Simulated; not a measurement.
# SrMg, PBE0: a self-consistent calculation at fixed positions

Program: an electronic-structure code (development build), plane waves with its own PAW datasets. The cell is strained, with displaced atoms. It was generated, and needn't be a real material.

## Input

Lengths are in Å, energies in eV and positions fractional. Keys for the starting density, mixing and convergence are left out.

```yaml
crystal:
  lattice:
    - [3.822478, 0.101113, -0.081212]
    - [0.101113, 3.883525, 0.086182]
    - [-0.081212, 0.086182, 3.998058]
  atoms:
    - { symbol: Sr, position: [0.598475, 0.542153, 0.533838] }
    - { symbol: Mg, position: [0.920646, 0.968254, 0.972846] }
kpoints:
  mp_grid: { grid: [3, 3, 3], shift: [0, 0, 0] }
magnetization:
  spin_polarized: false
scf:
  occupations: { method: fermi_dirac, width: 0.053 }
hamiltonian:
  pseudopotentials: { kind: paw }
  xc: pbe0
basis:
  ecutwfc: 420
```

## Result

The hybrid ran on the mesh above. Its free energy and density were then corrected to a 5×5×5 mesh, by adding the change that a PBE run showed between the two meshes.

- Free energy: -5469.5151 eV per cell, -2734.7575 eV per atom (its zero depends on the PAW datasets)
- Valence electrons: 20
- k-points at the start of the run: 14
- Spin: not polarised

Electrons near each atom are the smooth valence density's integral over a sphere (radii in Å: Sr 1.40, Mg 1.40). The spheres may overlap, only waves up to 11 Å⁻¹ are summed, and the values aren't ionic charges.

| Atom | Electrons |
|---|---|
| Sr 1 | 8.13 |
| Mg 2 | 8.99 |

Long-wave Fourier components of the smooth valence density, as its integral over the cell times exp(-iG·r), in electrons:

| h k l | d, Å | Re | Im |
|---|---|---|---|
| 0 0 1 | 3.992 | 1.93 | 2.63 |
| 0 1 0 | 3.877 | 2.04 | 3.11 |
| 1 0 0 | 3.816 | 2.12 | 7.12 |
| 0 1 1 | 2.846 | 10.2 | 0.55 |
| 1 0 -1 | 2.820 | 10.4 | 0.53 |
| 1 1 0 | 2.796 | 7.88 | 1.14 |
| 0 1 -1 | 2.720 | 10.8 | -0.03 |
| 1 0 1 | 2.701 | 7.99 | 1.19 |
| 1 -1 0 | 2.649 | 10.1 | 0.59 |
| 1 1 1 | 2.291 | 2.47 | 7.55 |
| 1 1 -1 | 2.289 | 2.80 | 5.08 |
| 1 -1 -1 | 2.272 | 2.98 | 1.23 |
| 1 -1 1 | 2.148 | 2.97 | 4.20 |
| 0 0 2 | 1.996 | 7.53 | 0.98 |

This state isn't known to be the ground state.
